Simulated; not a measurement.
# Cd2C4N4, LDA: a self-consistent calculation at fixed positions

Program: an electronic-structure code (development build), plane waves with its own PAW datasets. The cell is a slab in vacuum. It was generated, and needn't be a real material.

## Input

Lengths are in Å, energies in eV and positions fractional. Keys for the starting density, mixing and convergence are left out.

```yaml
crystal:
  lattice:
    - [6.393182, 0.0, 0.0]
    - [-0.101985, 9.247373, 0.0]
    - [0.0, 0.0, 19.87673786]
  atoms:
    - { symbol: Cd, position: [0.485779, 0.104209, 0.56821005] }
    - { symbol: C, position: [0.188461, 0.103165, 0.42763556] }
    - { symbol: C, position: [0.794241, 0.415795, 0.57121044] }
    - { symbol: C, position: [0.789814, 0.80555, 0.56790713] }
    - { symbol: C, position: [0.189025, 0.607864, 0.48001] }
    - { symbol: Cd, position: [0.990497, 0.602744, 0.56889227] }
    - { symbol: "N", position: [0.294912, 0.09651, 0.47518867] }
    - { symbol: "N", position: [0.682725, 0.311751, 0.57236444] }
    - { symbol: "N", position: [0.680793, 0.910355, 0.57110692] }
    - { symbol: "N", position: [0.287909, 0.602001, 0.43276236] }
kpoints:
  mp_grid: { grid: [3, 2, 1], shift: [0.0, 0.5, 0.0] }
magnetization:
  spin_polarized: false
scf:
  occupations: { method: cold, width: 0.1908 }
  lower_state_search: "off"
hamiltonian:
  pseudopotentials: { kind: paw }
  xc: lda
efield:
  axis: 3
  dipole_correction: true
basis:
  ecutwfc: 420
```

## Result

- Free energy: -18692.2369 eV per cell, -1869.2237 eV per atom (its zero depends on the PAW datasets)
- Energy extrapolated to zero smearing: -18692.2369 eV per cell
- Valence electrons: 76
- k-points at the start of the run: 3
- Spin: not polarised

Electrons near each atom are the smooth valence density's integral over a sphere (radii in Å: Cd 1.40, C 1.06, N 1.02). The spheres may overlap, only waves up to 11 Å⁻¹ are summed, and the values aren't ionic charges.

| Atom | Electrons |
|---|---|
| Cd 1 | 18.61 |
| C 2 | 4.37 |
| C 3 | 4.43 |
| C 4 | 4.33 |
| C 5 | 4.68 |
| Cd 6 | 18.83 |
| N 7 | 5.29 |
| N 8 | 5.20 |
| N 9 | 5.20 |
| N 10 | 5.26 |

Long-wave Fourier components of the smooth valence density, as the integral over the cell of the density times exp(-iG·r), in electrons:

| h k l | d, Å | Re | Im |
|---|---|---|---|
| 0 0 1 | 19.877 | -68.9 | 18.7 |
| 0 0 2 | 9.938 | 49.6 | -32.8 |
| 0 1 0 | 9.247 | 0.30 | -0.12 |
| 0 1 1 | 8.384 | -0.08 | 0.07 |
| 0 1 -1 | 8.384 | -0.61 | 0.07 |
| 0 1 2 | 6.770 | -0.01 | -0.03 |
| 0 1 -2 | 6.770 | 0.94 | 0.12 |
| 0 0 3 | 6.626 | -23.3 | 39.0 |
| 1 0 0 | 6.393 | -1.64 | -0.90 |
| 1 0 1 | 6.086 | -9.24 | 0.66 |
| 1 0 -1 | 6.086 | 12.2 | 2.44 |
| 0 1 3 | 5.386 | -0.04 | 0.08 |
| 0 1 -3 | 5.386 | -1.22 | -0.38 |
| 1 0 2 | 5.377 | 17.7 | -1.72 |

This state isn't known to be the ground state.
